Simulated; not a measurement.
# K2OsCl6, r2SCAN: a self-consistent calculation at fixed positions

Program: an electronic-structure code (development build), plane waves with its own PAW datasets. The cell is a slab in vacuum. It was generated, and needn't be a real material.

## Input

Lengths are in Å, energies in eV and positions fractional. Keys for the starting density, mixing and convergence are left out.

```yaml
crystal:
  lattice:
    - [6.92804, 0.0, 0.0]
    - [3.354839, 5.941605, 0.0]
    - [0.0, 0.0, 17.573323]
  atoms:
    - { symbol: K, position: [0.507196, 0.471468, 0.246201] }
    - { symbol: K, position: [0.795396, 0.844106, 0.070551] }
    - { symbol: Os, position: [0.099425, 0.172449, 0.155012] }
    - { symbol: Cl, position: [0.01938, 0.443761, 0.2376] }
    - { symbol: Cl, position: [0.481564, 0.992072, 0.225611] }
    - { symbol: Cl, position: [0.356253, 0.803276, 0.082224] }
    - { symbol: Cl, position: [0.870027, 0.307651, 0.082248] }
    - { symbol: Cl, position: [0.309725, 0.339292, 0.088223] }
    - { symbol: Cl, position: [0.015316, 0.994517, 0.22936] }
kpoints:
  mp_grid: { grid: [3, 3, 1], shift: [0.0, 0.5, 0.0] }
magnetization:
  spin_polarized: false
scf:
  occupations: { method: methfessel_paxton, width: 0.2479 }
  lower_state_search: "off"
hamiltonian:
  pseudopotentials: { kind: paw }
  xc: r2scan
basis:
  ecutwfc: 500
```

## Result

- Free energy: -20991.5954 eV per cell, -2332.3995 eV per atom (its zero depends on the PAW datasets)
- Energy extrapolated to zero smearing: -20991.5760 eV per cell
- Valence electrons: 76
- k-points at the start of the run: 5
- Spin: not polarised

Electrons near each atom are the smooth valence density's integral over a sphere (radii in Å: K 1.40, Os 1.40, Cl 1.28). The spheres may overlap, only waves up to 11 Å⁻¹ are summed, and the values aren't ionic charges.

| Atom | Electrons |
|---|---|
| K 1 | 7.78 |
| K 2 | 7.78 |
| Os 3 | 15.71 |
| Cl 4 | 6.35 |
| Cl 5 | 6.21 |
| Cl 6 | 6.20 |
| Cl 7 | 6.84 |
| Cl 8 | 6.21 |
| Cl 9 | 6.52 |

Long-wave Fourier components of the smooth valence density, as the integral over the cell of the density times exp(-iG·r), in electrons:

| h k l | d, Å | Re | Im |
|---|---|---|---|
| 0 0 1 | 17.573 | 37.2 | -56.4 |
| 0 0 2 | 8.787 | -17.8 | -42.2 |
| 1 0 0 | 6.033 | 9.54 | -8.68 |
| 0 1 0 | 5.942 | 6.27 | -13.5 |
| 1 1 0 | 5.937 | -2.93 | -14.9 |
| 0 0 3 | 5.858 | -18.5 | -3.90 |
| 1 0 1 | 5.706 | -1.78 | -10.8 |
| 1 0 -1 | 5.706 | 14.4 | 3.74 |
| 0 1 1 | 5.629 | -7.04 | -9.52 |
| 0 1 -1 | 5.629 | 17.7 | -1.09 |
| 1 1 1 | 5.625 | -16.2 | -6.23 |
| 1 1 -1 | 5.625 | 9.07 | -8.47 |
| 1 0 2 | 4.973 | -8.98 | -3.98 |
| 1 0 -2 | 4.973 | 5.24 | 15.2 |

This state isn't known to be the ground state.
